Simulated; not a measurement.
# Cd13Mn, r2SCAN: a self-consistent calculation at fixed positions

Program: an electronic-structure code (development build), plane waves with its own PAW datasets. The cell is a known structure type with other elements put in, at an estimated volume. It was generated, and needn't be a real material.

## Input

Lengths are in Å, energies in eV and positions fractional. Keys for the starting density, mixing and convergence are left out.

```yaml
crystal:
  lattice:
    - [4.284083, 4.481078, 4.757822]
    - [4.284083, -4.481078, 4.757822]
    - [3.615307, 0.0, -4.757822]
  atoms:
    - { symbol: Cd, position: [0.0, 0.0, 0.0] }
    - { symbol: Mn, position: [0.0, 0.0, 0.5] }
    - { symbol: Cd, position: [0.61406, 0.61406, 0.93392] }
    - { symbol: Cd, position: [0.38594, 0.38594, 0.06608] }
    - { symbol: Cd, position: [0.22002, 0.22002, 0.37074] }
    - { symbol: Cd, position: [0.77998, 0.77998, 0.62926] }
    - { symbol: Cd, position: [0.37112, 0.78158, 0.3187] }
    - { symbol: Cd, position: [0.21842, 0.62888, 0.6813] }
    - { symbol: Cd, position: [0.62888, 0.21842, 0.6813] }
    - { symbol: Cd, position: [0.78158, 0.37112, 0.3187] }
    - { symbol: Cd, position: [0.3544, 0.9965, 0.8023] }
    - { symbol: Cd, position: [0.0035, 0.6456, 0.1977] }
    - { symbol: Cd, position: [0.6456, 0.0035, 0.1977] }
    - { symbol: Cd, position: [0.9965, 0.3544, 0.8023] }
kpoints:
  mp_grid: { grid: [3, 3, 3], shift: [0.0, 0.0, 0.5] }
magnetization:
  spin_polarized: false
scf:
  occupations: { method: fermi_dirac }
  lower_state_search: "off"
hamiltonian:
  pseudopotentials: { kind: paw }
  xc: r2scan
basis:
  ecutwfc: 500
```

## Result

- Free energy: -111387.0520 eV per cell, -7956.2180 eV per atom (its zero depends on the PAW datasets)
- Energy extrapolated to zero smearing: -111386.9173 eV per cell
- Valence electrons: 275
- k-points at the start of the run: 10
- Spin: not polarised

Electrons near each atom are the smooth valence density's integral over a sphere (radii in Å: Cd 1.40, Mn 1.40). The spheres may overlap, only waves up to 11 Å⁻¹ are summed, and the values aren't ionic charges.

| Atom | Electrons |
|---|---|
| Cd 1 | 18.68 |
| Mn 2 | 14.03 |
| Cd 3 | 18.67 |
| Cd 4 | 18.67 |
| Cd 5 | 18.64 |
| Cd 6 | 18.64 |
| Cd 7 | 18.63 |
| Cd 8 | 18.63 |
| Cd 9 | 18.63 |
| Cd 10 | 18.63 |
| Cd 11 | 18.65 |
| Cd 12 | 18.65 |
| Cd 13 | 18.65 |
| Cd 14 | 18.65 |

Long-wave Fourier components of the smooth valence density, as its integral over the cell times exp(-iG·r), in electrons:

| h k l | d, Å | Re | Im |
|---|---|---|---|
| 0 1 0 | 7.299 | 7.76 | 0.00 |
| 1 0 0 | 7.299 | 7.76 | 0.00 |
| 1 1 0 | 6.290 | 1.84 | 0.00 |
| 0 0 1 | 5.870 | 5.52 | 0.00 |
| 0 1 -1 | 4.838 | -11.9 | 0.00 |
| 1 0 -1 | 4.838 | -11.9 | 0.00 |
| 1 1 -1 | 4.758 | -5.06 | 0.00 |
| 1 -1 0 | 4.481 | -2.04 | 0.00 |
| 0 1 1 | 4.350 | -12.6 | 0.00 |
| 1 0 1 | 4.350 | -12.6 | 0.00 |
| 1 1 1 | 3.940 | 5.90 | 0.00 |
| 2 1 0 | 3.798 | -0.84 | 0.00 |
| 1 2 0 | 3.798 | -0.84 | 0.00 |
| 0 2 0 | 3.650 | -4.10 | 0.00 |

This state isn't known to be the ground state.
